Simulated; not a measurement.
# NSm3In, BLYP +U: a self-consistent calculation at fixed positions

Program: an electronic-structure code (development build), plane waves with its own PAW datasets. The cell is a known structure type with other elements put in, at an estimated volume. It was generated, and needn't be a real material.

## Input

Lengths are in Å, energies in eV and positions fractional. Keys for the starting density, mixing and convergence are left out.

```yaml
crystal:
  lattice:
    - [4.867203, 0.0, 0.0]
    - [0.0, 4.867203, 0.0]
    - [0.0, 0.0, 4.867203]
  symmetry: { detect: false, time_reversal: true }
  atoms:
    - { symbol: "N", position: [0.5, 0.5, 0.5] }
    - { symbol: Sm, position: [0.5, 0.5, 0.0] }
    - { symbol: Sm, position: [0.0, 0.5, 0.5] }
    - { symbol: Sm, position: [0.5, 0.0, 0.5] }
    - { symbol: In, position: [0.0, 0.0, 0.0] }
kpoints:
  mp_grid: { grid: [4, 4, 4], shift: [0.0, 0.0, 0.0] }
magnetization:
  spin_polarized: false
scf:
  occupations: { method: fermi_dirac }
hamiltonian:
  pseudopotentials: { kind: paw }
  xc: blyp
  hubbard:
    projectors: all-electron-ortho-atomic
    sites: [{ species: In, l: d, u_eff: 8.51 }]
basis:
  ecutwfc: 420
```

## Result

- Free energy: -30785.8113 eV per cell, -6157.1623 eV per atom (its zero depends on the PAW datasets)
- Energy extrapolated to zero smearing: -30785.0688 eV per cell
- Valence electrons: 66
- k-points at the start of the run: 36
- Spin: not polarised

Electrons near each atom are the smooth valence density's integral over a sphere (radii in Å: N 1.02, Sm 1.40, In 1.40). The spheres may overlap, only waves up to 11 Å⁻¹ are summed, and the values aren't ionic charges.

| Atom | Electrons |
|---|---|
| N 1 | 4.88 |
| Sm 2 | 13.83 |
| Sm 3 | 13.83 |
| Sm 4 | 13.83 |
| In 5 | 11.61 |

Eigenvalues of the Hubbard occupation matrices (for one spin):

- In 5 4d: 1.00 1.00 1.00 1.00 1.00

Long-wave Fourier components of the smooth valence density, as its integral over the cell times exp(-iG·r), in electrons:

| h k l | d, Å | Re | Im |
|---|---|---|---|
| 0 0 1 | 4.867 | -6.24 | 0.00 |
| 0 1 0 | 4.867 | -6.24 | 0.00 |
| 1 0 0 | 4.867 | -6.24 | 0.00 |
| 0 1 1 | 3.442 | 2.61 | 0.00 |
| 0 1 -1 | 3.442 | 2.60 | 0.00 |
| 1 0 1 | 3.442 | 2.61 | 0.00 |
| 1 0 -1 | 3.442 | 2.60 | 0.00 |
| 1 1 0 | 3.442 | 2.60 | 0.00 |
| 1 -1 0 | 3.442 | 2.61 | 0.00 |
| 1 1 1 | 2.810 | 28.1 | 0.00 |
| 1 1 -1 | 2.810 | 28.1 | 0.00 |
| 1 -1 1 | 2.810 | 28.1 | 0.00 |
| 1 -1 -1 | 2.810 | 28.1 | 0.00 |
| 0 0 2 | 2.434 | 29.5 | 0.00 |

This state isn't known to be the ground state.
